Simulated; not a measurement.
# Te4CdAl2, HSE06: a self-consistent calculation at fixed positions

Program: an electronic-structure code (development build), plane waves with its own PAW datasets. The cell is strained, with displaced atoms. It was generated, and needn't be a real material.

## Input

Lengths are in Å, energies in eV and positions fractional. Keys for the starting density, mixing and convergence are left out.

```yaml
crystal:
  lattice:
    - [-0.118082, 6.213712, 0.161055]
    - [6.08703, -0.118082, 0.05253]
    - [2.931123, 2.884242, -6.036238]
  atoms:
    - { symbol: Te, position: [0.392737, 0.363919, 0.747996] }
    - { symbol: Te, position: [0.626017, 0.127028, 0.246798] }
    - { symbol: Te, position: [0.866828, 0.84146, 0.767056] }
    - { symbol: Te, position: [0.123459, 0.646391, 0.233543] }
    - { symbol: Cd, position: [0.99118, 0.994794, 0.020464] }
    - { symbol: Al, position: [0.760323, 0.254144, 0.496993] }
    - { symbol: Al, position: [0.501749, 0.533618, 0.987899] }
kpoints:
  mp_grid: { grid: [2, 2, 2], shift: [0, 0, 0] }
magnetization:
  spin_polarized: false
scf:
  occupations: { method: fermi_dirac }
hamiltonian:
  pseudopotentials: { kind: paw }
  xc: hse06
basis:
  ecutwfc: 420
```

## Result

The hybrid ran on the mesh above. Its free energy and density were then corrected to a 3×4×3 mesh, by adding the change that a PBE run showed between the two meshes.

- Free energy: -37274.0794 eV per cell, -5324.8685 eV per atom (its zero depends on the PAW datasets)
- Valence electrons: 90
- k-points at the start of the run: 8
- Spin: not polarised

Electrons near each atom are the smooth valence density's integral over a sphere (radii in Å: Te 1.40, Cd 1.40, Al 1.40). The spheres may overlap, only waves up to 11 Å⁻¹ are summed, and the values aren't ionic charges.

| Atom | Electrons |
|---|---|
| Te 1 | 14.22 |
| Te 2 | 14.22 |
| Te 3 | 14.27 |
| Te 4 | 14.28 |
| Cd 5 | 18.99 |
| Al 6 | 1.93 |
| Al 7 | 2.08 |

Long-wave Fourier components of the smooth valence density, as the integral over the cell of the density times exp(-iG·r), in electrons:

| h k l | d, Å | Re | Im |
|---|---|---|---|
| 0 0 1 | 6.136 | 20.7 | -2.17 |
| 1 0 0 | 5.659 | 14.5 | 4.47 |
| 0 1 0 | 5.491 | 15.4 | 1.48 |
| 1 0 1 | 5.422 | 16.1 | -4.25 |
| 0 1 1 | 5.410 | 15.8 | -0.43 |
| 1 -1 0 | 4.431 | 15.9 | -5.31 |
| 1 1 1 | 4.261 | 16.1 | -2.53 |
| 1 -1 -1 | 3.634 | 14.2 | -41.3 |
| 1 1 0 | 3.584 | 15.7 | 44.0 |
| 1 -1 1 | 3.552 | 18.1 | 40.8 |
| 1 0 -1 | 3.501 | 16.3 | 3.83 |
| 0 1 -1 | 3.424 | 14.0 | 7.09 |
| 1 1 2 | 3.421 | 17.2 | -44.3 |
| 0 1 2 | 3.365 | 13.0 | -2.67 |

This state isn't known to be the ground state.
